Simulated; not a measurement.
# B2Co3Er, PBE: a self-consistent calculation at fixed positions

Program: an electronic-structure code (development build), plane waves with its own PAW datasets. The cell is a known structure type with other elements put in, then strained and with its atoms displaced. It was generated, and needn't be a real material.

## Input

Lengths are in Å, energies in eV and positions fractional. Keys for the starting density, mixing and convergence are left out.

```yaml
crystal:
  lattice:
    - [2.639868, 4.609426, 0.003588]
    - [-2.632242, 4.605023, -0.02743]
    - [0.017117, -0.007596, 2.931008]
  atoms:
    - { symbol: B, position: [0.331866, 0.333781, 0.000729] }
    - { symbol: B, position: [0.662914, 0.671713, 0.00538] }
    - { symbol: Co, position: [0.500707, 0.493825, 0.488795] }
    - { symbol: Co, position: [0.49645, 0.999806, 0.500633] }
    - { symbol: Co, position: [0.994506, 0.504083, 0.500311] }
    - { symbol: Er, position: [0.993325, 0.009286, 0.999276] }
kpoints:
  mp_grid: { grid: [4, 4, 6], shift: [0.5, 0.0, 0.5] }
magnetization:
  spin_polarized: false
scf:
  occupations: { method: fermi_dirac }
  lower_state_search: "off"
hamiltonian:
  pseudopotentials: { kind: paw }
  xc: pbe
basis:
  ecutwfc: 420
```

## Result

- Free energy: -27778.5408 eV per cell, -4629.7568 eV per atom (its zero depends on the PAW datasets)
- Energy extrapolated to zero smearing: -27778.2093 eV per cell
- Valence electrons: 79
- k-points at the start of the run: 48
- Spin: not polarised

Electrons near each atom are the smooth valence density's integral over a sphere (radii in Å: B 1.15, Co 1.39, Er 1.40). The spheres may overlap, only waves up to 11 Å⁻¹ are summed, and the values aren't ionic charges.

| Atom | Electrons |
|---|---|
| B 1 | 2.91 |
| B 2 | 2.91 |
| Co 3 | 17.05 |
| Co 4 | 17.10 |
| Co 5 | 17.07 |
| Er 6 | 20.15 |

Long-wave Fourier components of the smooth valence density, as its integral over the cell times exp(-iG·r), in electrons:

| h k l | d, Å | Re | Im |
|---|---|---|---|
| 1 1 0 | 4.607 | 0.98 | -0.26 |
| 1 0 0 | 4.579 | 0.96 | 0.97 |
| 0 1 0 | 4.572 | 1.04 | -1.19 |
| 0 0 1 | 2.931 | -20.4 | -0.80 |
| 2 1 0 | 2.656 | 3.63 | 0.04 |
| 1 2 0 | 2.652 | 3.61 | -2.40 |
| 1 -1 0 | 2.636 | 3.52 | -0.06 |
| 0 1 -1 | 2.482 | 22.9 | -1.48 |
| 1 1 -1 | 2.479 | 23.0 | 0.56 |
| 1 0 1 | 2.477 | 22.9 | 1.18 |
| 1 1 1 | 2.467 | 22.9 | -1.01 |
| 1 0 -1 | 2.460 | 22.8 | -0.53 |
| 0 1 1 | 2.453 | 22.7 | 0.32 |
| 2 2 0 | 2.304 | 43.0 | 1.06 |

This state isn't known to be the ground state.
